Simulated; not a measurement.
# Os2Si2La, PBE: a self-consistent calculation at fixed positions

Program: an electronic-structure code (development build), plane waves with its own PAW datasets. The cell is strained, with displaced atoms. It was generated, and needn't be a real material.

## Input

Lengths are in Å, energies in eV and positions fractional. Keys for the starting density, mixing and convergence are left out.

```yaml
crystal:
  lattice:
    - [-0.031972, 4.255026, -0.008565]
    - [4.179282, -0.031972, 0.059531]
    - [2.002345, 2.121786, -5.058915]
  atoms:
    - { symbol: Os, position: [0.734333, 0.247569, 0.509087] }
    - { symbol: Os, position: [0.136822, 0.702254, 0.56177] }
    - { symbol: Si, position: [0.442319, 0.34195, 0.281118] }
    - { symbol: Si, position: [0.63374, 0.645544, 0.777866] }
    - { symbol: La, position: [0.974242, 0.004298, 0.041803] }
kpoints:
  mp_grid: { grid: [5, 5, 4], shift: [0.5, 0.0, 0.5] }
magnetization:
  spin_polarized: false
scf:
  occupations: { method: fermi_dirac }
  lower_state_search: "off"
hamiltonian:
  pseudopotentials: { kind: paw }
  xc: pbe
basis:
  ecutwfc: 420
```

## Result

- Free energy: -30291.0730 eV per cell, -6058.2146 eV per atom (its zero depends on the PAW datasets)
- Energy extrapolated to zero smearing: -30291.0253 eV per cell
- Valence electrons: 51
- k-points at the start of the run: 50
- Spin: not polarised

Electrons near each atom are the smooth valence density's integral over a sphere (radii in Å: Os 1.40, Si 1.40, La 1.40). The spheres may overlap, only waves up to 11 Å⁻¹ are summed, and the values aren't ionic charges.

| Atom | Electrons |
|---|---|
| Os 1 | 15.18 |
| Os 2 | 15.16 |
| Si 3 | 4.14 |
| Si 4 | 4.42 |
| La 5 | 8.30 |

Long-wave Fourier components of the smooth valence density, as its integral over the cell times exp(-iG·r), in electrons:

| h k l | d, Å | Re | Im |
|---|---|---|---|
| 0 0 1 | 5.083 | -17.9 | 3.75 |
| 1 0 1 | 3.930 | 0.81 | -0.28 |
| 1 0 0 | 3.920 | 9.10 | 4.47 |
| 0 1 0 | 3.903 | 0.44 | -0.76 |
| 0 1 1 | 3.826 | 1.93 | -1.18 |
| 1 -1 0 | 3.004 | -11.6 | -4.38 |
| 1 1 1 | 2.959 | -10.4 | -7.25 |
| 0 1 -1 | 2.669 | 8.86 | 2.84 |
| 1 0 2 | 2.655 | 3.49 | -1.86 |
| 1 0 -1 | 2.646 | -2.13 | -3.13 |
| 1 -1 1 | 2.612 | 18.1 | 0.50 |
| 0 1 2 | 2.596 | 6.13 | -2.68 |
| 1 1 0 | 2.577 | 14.4 | 7.80 |
| 1 -1 -1 | 2.560 | 15.6 | 7.73 |

This state isn't known to be the ground state.
